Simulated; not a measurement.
# Te4Zr4, PBE: a self-consistent calculation at fixed positions

Program: an electronic-structure code (development build), plane waves with its own PAW datasets. The cell is disordered. It was generated, and needn't be a real material.

## Input

Lengths are in Å, energies in eV and positions fractional. Keys for the starting density, mixing and convergence are left out.

```yaml
crystal:
  lattice:
    - [5.813364, -0.003638, -0.279999]
    - [-0.176172, 6.181172, -1.680942]
    - [0.454135, 1.065277, 5.305892]
  atoms:
    - { symbol: Te, position: [0.105405, 0.127129, 0.605096] }
    - { symbol: Te, position: [0.586758, 0.744807, 0.001993] }
    - { symbol: Te, position: [0.351996, 0.248103, 0.053938] }
    - { symbol: Te, position: [0.491461, 0.902109, 0.475241] }
    - { symbol: Zr, position: [0.015099, 0.759644, 0.268601] }
    - { symbol: Zr, position: [0.687678, 0.41157, 0.59919] }
    - { symbol: Zr, position: [0.84941, 0.189269, 0.082655] }
    - { symbol: Zr, position: [0.185849, 0.571865, 0.745249] }
kpoints:
  mp_grid: { grid: [3, 3, 4], shift: [0.5, 0.5, 0.5] }
magnetization:
  spin_polarized: false
scf:
  occupations: { method: fermi_dirac }
  lower_state_search: "off"
hamiltonian:
  pseudopotentials: { kind: paw }
  xc: pbe
basis:
  ecutwfc: 420
```

## Result

- Free energy: -44654.4373 eV per cell, -5581.8047 eV per atom (its zero depends on the PAW datasets)
- Energy extrapolated to zero smearing: -44654.2825 eV per cell
- Valence electrons: 112
- k-points at the start of the run: 18
- Spin: not polarised

Electrons near each atom are the smooth valence density's integral over a sphere (radii in Å: Te 1.40, Zr 1.40). The spheres may overlap, only waves up to 11 Å⁻¹ are summed, and the values aren't ionic charges.

| Atom | Electrons |
|---|---|
| Te 1 | 14.29 |
| Te 2 | 14.21 |
| Te 3 | 14.19 |
| Te 4 | 14.23 |
| Zr 5 | 10.00 |
| Zr 6 | 9.96 |
| Zr 7 | 10.00 |
| Zr 8 | 10.07 |

Long-wave Fourier components of the smooth valence density, as the integral over the cell of the density times exp(-iG·r), in electrons:

| h k l | d, Å | Re | Im |
|---|---|---|---|
| 0 1 0 | 6.392 | 7.52 | -2.17 |
| 1 0 0 | 5.816 | -7.07 | -5.90 |
| 0 0 1 | 5.414 | 1.38 | 2.41 |
| 1 -1 0 | 4.330 | 5.64 | 6.83 |
| 0 1 -1 | 4.279 | -13.8 | 6.31 |
| 1 1 0 | 4.274 | -7.46 | -13.2 |
| 1 0 1 | 4.035 | -0.29 | 4.55 |
| 0 1 1 | 3.998 | -2.32 | -12.7 |
| 1 0 -1 | 3.895 | -13.3 | 2.20 |
| 1 -1 1 | 3.509 | 5.55 | 8.49 |
| 1 1 -1 | 3.388 | -13.2 | 7.96 |
| 1 1 1 | 3.323 | 3.83 | 15.8 |
| 1 -1 -1 | 3.267 | 17.9 | 5.68 |
| 0 2 0 | 3.196 | -20.6 | -4.30 |

This state isn't known to be the ground state.
